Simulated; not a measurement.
# PbEuPd2, PBE: a self-consistent calculation at fixed positions

Program: an electronic-structure code (development build), plane waves with its own PAW datasets. The cell is a known structure type with other elements put in, then strained and with its atoms displaced. It was generated, and needn't be a real material.

## Input

Lengths are in Å, energies in eV and positions fractional. Keys for the starting density, mixing and convergence are left out.

```yaml
crystal:
  lattice:
    - [0.023766, 3.580213, 3.530177]
    - [3.494354, 0.081861, 3.472081]
    - [3.57039, 3.598153, 0.005825]
  atoms:
    - { symbol: Pb, position: [0.005156, 0.99972, 0.987039] }
    - { symbol: Eu, position: [0.501709, 0.519355, 0.49292] }
    - { symbol: Pd, position: [0.288848, 0.225654, 0.224486] }
    - { symbol: Pd, position: [0.765786, 0.734577, 0.748344] }
kpoints:
  mp_grid: { grid: [5, 5, 5], shift: [0.0, 0.0, 0.5] }
magnetization:
  spin_polarized: false
scf:
  occupations: { method: fermi_dirac }
  lower_state_search: "off"
hamiltonian:
  pseudopotentials: { kind: paw }
  xc: pbe
basis:
  ecutwfc: 420
```

## Result

- Free energy: -34614.2914 eV per cell, -8653.5729 eV per atom (its zero depends on the PAW datasets)
- Energy extrapolated to zero smearing: -34613.8553 eV per cell
- Valence electrons: 67
- k-points at the start of the run: 63
- Spin: not polarised

Electrons near each atom are the smooth valence density's integral over a sphere (radii in Å: Pb 1.40, Eu 1.40, Pd 1.40). The spheres may overlap, only waves up to 11 Å⁻¹ are summed, and the values aren't ionic charges.

| Atom | Electrons |
|---|---|
| Pb 1 | 12.05 |
| Eu 2 | 14.78 |
| Pd 3 | 17.22 |
| Pd 4 | 17.21 |

Long-wave Fourier components of the smooth valence density, as its integral over the cell times exp(-iG·r), in electrons:

| h k l | d, Å | Re | Im |
|---|---|---|---|
| 1 1 1 | 4.109 | -3.18 | 1.52 |
| 0 0 1 | 4.100 | -0.26 | 0.44 |
| 1 0 0 | 4.073 | -4.37 | 0.16 |
| 0 1 0 | 3.984 | -1.45 | 1.57 |
| 1 0 1 | 3.547 | -6.43 | 3.07 |
| 0 1 1 | 3.519 | -5.85 | -5.57 |
| 1 1 0 | 3.498 | -6.55 | -0.49 |
| 1 1 2 | 2.534 | 33.9 | 2.91 |
| 2 1 1 | 2.514 | 33.7 | -3.32 |
| 1 0 -1 | 2.500 | 32.8 | -6.08 |
| 0 1 -1 | 2.468 | 33.0 | -0.98 |
| 1 -1 0 | 2.463 | 32.1 | -5.00 |
| 1 2 1 | 2.462 | 32.6 | 1.84 |
| 2 1 2 | 2.159 | -1.26 | 0.80 |

This state isn't known to be the ground state.
